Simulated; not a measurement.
# Ni2O2, PBE +U: a self-consistent calculation at fixed positions

Program: an electronic-structure code (development build), plane waves with its own PAW datasets. The cell is a known structure type with other elements put in, at an estimated volume. It was generated, and needn't be a real material.

## Input

Lengths are in Å, energies in eV and positions fractional. Keys for the starting density, mixing and convergence are left out.

```yaml
crystal:
  lattice:
    - [4.20230503, 2.10115251, 2.10115251]
    - [2.10115251, 4.20230503, 2.10115251]
    - [2.10115251, 2.10115251, 4.20230503]
  atoms:
    - { symbol: Ni, position: [0.0, 0.0, 0.0], spin: -1.0 }
    - { symbol: Ni, position: [0.5, 0.5, 0.5], spin: 1.0 }
    - { symbol: O, position: [0.25, 0.25, 0.25] }
    - { symbol: O, position: [0.75, 0.75, 0.75] }
kpoints:
  mp_grid: { grid: [7, 7, 7], shift: [0.0, 0.0, 0.0] }
magnetization:
  spin_polarized: true
scf:
  occupations: { method: fermi_dirac }
  lower_state_search: "off"
hamiltonian:
  pseudopotentials: { kind: paw }
  xc: pbe
  hubbard:
    projectors: all-electron-ortho-atomic
    sites: [{ species: Ni, l: d, u_eff: 2.11 }]
basis:
  ecutwfc: 420
```

## Result

- Free energy: -12810.9431 eV per cell, -3202.7358 eV per atom (its zero depends on the PAW datasets)
- Valence electrons: 48
- Spin: collinear
- Total spin moment of the cell: about 0.0 μB

Electrons near each atom are the smooth valence density's integral over a sphere (radii in Å: Ni 1.38, O 0.95). The spheres may overlap, only waves up to 11 Å⁻¹ are summed, and the values aren't ionic charges. The spin moments are the program's own, from other spheres that don't overlap.

| Atom | Electrons | Spin moment, μB |
|---|---|---|
| Ni 1 | 17.59 | -1.52 |
| Ni 2 | 17.59 | 1.52 |
| O 3 | 5.68 | 0.00 |
| O 4 | 5.68 | 0.00 |

Long-wave Fourier components of the smooth valence density, as its integral over the cell times exp(-iG·r), in electrons:

| h k l | d, Å | Re | Im |
|---|---|---|---|
| 0 1 1 | 2.426 | 16.5 | 0.00 |
| 1 0 1 | 2.426 | 16.5 | 0.00 |
| 1 1 0 | 2.426 | 16.5 | 0.00 |
| 2 2 2 | 2.426 | 16.5 | 0.00 |
| 1 1 2 | 2.101 | 28.2 | 0.00 |
| 1 2 1 | 2.101 | 28.2 | 0.00 |
| 2 1 1 | 2.101 | 28.2 | 0.00 |
| 0 1 -1 | 1.486 | 19.1 | 0.00 |
| 1 0 -1 | 1.486 | 19.1 | 0.00 |
| 1 -1 0 | 1.486 | 19.1 | 0.00 |
| 2 3 3 | 1.486 | 19.1 | 0.00 |
| 3 2 3 | 1.486 | 19.1 | 0.00 |
| 3 3 2 | 1.486 | 19.1 | 0.00 |
| 0 0 2 | 1.267 | 10.1 | 0.00 |

This state isn't known to be the ground state.
